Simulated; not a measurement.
# Cs4Ge2Ga2N2, r2SCAN: a self-consistent calculation at fixed positions

Program: an electronic-structure code (development build), plane waves with its own PAW datasets. The cell is a known structure type with other elements put in, at an estimated volume. It was generated, and needn't be a real material.

## Input

Lengths are in Å, energies in eV and positions fractional. Keys for the starting density, mixing and convergence are left out.

```yaml
crystal:
  lattice:
    - [7.351738, 0.0, 0.0]
    - [0.0, 4.269667, 0.0]
    - [-3.055043, 0.0, 8.93833]
  atoms:
    - { symbol: Cs, position: [0.7962, 0.25, 0.0384] }
    - { symbol: Cs, position: [0.2038, 0.75, 0.9616] }
    - { symbol: Cs, position: [0.8108, 0.25, 0.6173] }
    - { symbol: Cs, position: [0.1892, 0.75, 0.3827] }
    - { symbol: Ge, position: [0.3403, 0.25, 0.7034] }
    - { symbol: Ge, position: [0.6597, 0.75, 0.2966] }
    - { symbol: Ga, position: [0.4609, 0.25, 0.2464] }
    - { symbol: Ga, position: [0.5391, 0.75, 0.7536] }
    - { symbol: "N", position: [0.185, 0.25, 0.174] }
    - { symbol: "N", position: [0.815, 0.75, 0.826] }
kpoints:
  mp_grid: { grid: [3, 4, 2], shift: [0.0, 0.0, 0.5] }
magnetization:
  spin_polarized: false
scf:
  occupations: { method: fermi_dirac }
  lower_state_search: "off"
hamiltonian:
  pseudopotentials: { kind: paw }
  xc: r2scan
basis:
  ecutwfc: 500
```

## Result

- Free energy: -39696.3505 eV per cell, -3969.6351 eV per atom (its zero depends on the PAW datasets)
- Energy extrapolated to zero smearing: -39696.1912 eV per cell
- Valence electrons: 100
- k-points at the start of the run: 9
- Spin: not polarised

Electrons near each atom are the smooth valence density's integral over a sphere (radii in Å: Cs 1.40, Ge 1.40, Ga 1.40, N 1.02). The spheres may overlap, only waves up to 11 Å⁻¹ are summed, and the values aren't ionic charges.

| Atom | Electrons |
|---|---|
| Cs 1 | 6.74 |
| Cs 2 | 6.74 |
| Cs 3 | 6.73 |
| Cs 4 | 6.73 |
| Ge 5 | 12.80 |
| Ge 6 | 12.80 |
| Ga 7 | 12.29 |
| Ga 8 | 12.29 |
| N 9 | 4.64 |
| N 10 | 4.64 |

Long-wave Fourier components of the smooth valence density, as its integral over the cell times exp(-iG·r), in electrons:

| h k l | d, Å | Re | Im |
|---|---|---|---|
| 0 0 1 | 8.938 | 0.99 | 0.00 |
| 1 0 0 | 6.957 | -23.8 | 0.00 |
| 1 0 -1 | 6.626 | 3.62 | 0.00 |
| 1 0 1 | 4.790 | 6.99 | 0.00 |
| 1 0 -2 | 4.476 | 35.7 | 0.00 |
| 0 0 2 | 4.469 | -35.7 | 0.00 |
| 0 1 1 | 3.853 | -2.81 | 0.00 |
| 0 1 -1 | 3.853 | 2.81 | 0.00 |
| 2 0 -1 | 3.667 | 15.4 | 0.00 |
| 1 1 0 | 3.639 | -14.5 | 0.00 |
| 1 -1 0 | 3.639 | 14.5 | 0.00 |
| 1 1 -1 | 3.589 | -3.19 | 0.00 |
| 1 -1 -1 | 3.589 | 3.19 | 0.00 |
| 2 0 0 | 3.478 | -9.26 | 0.00 |

This state isn't known to be the ground state.
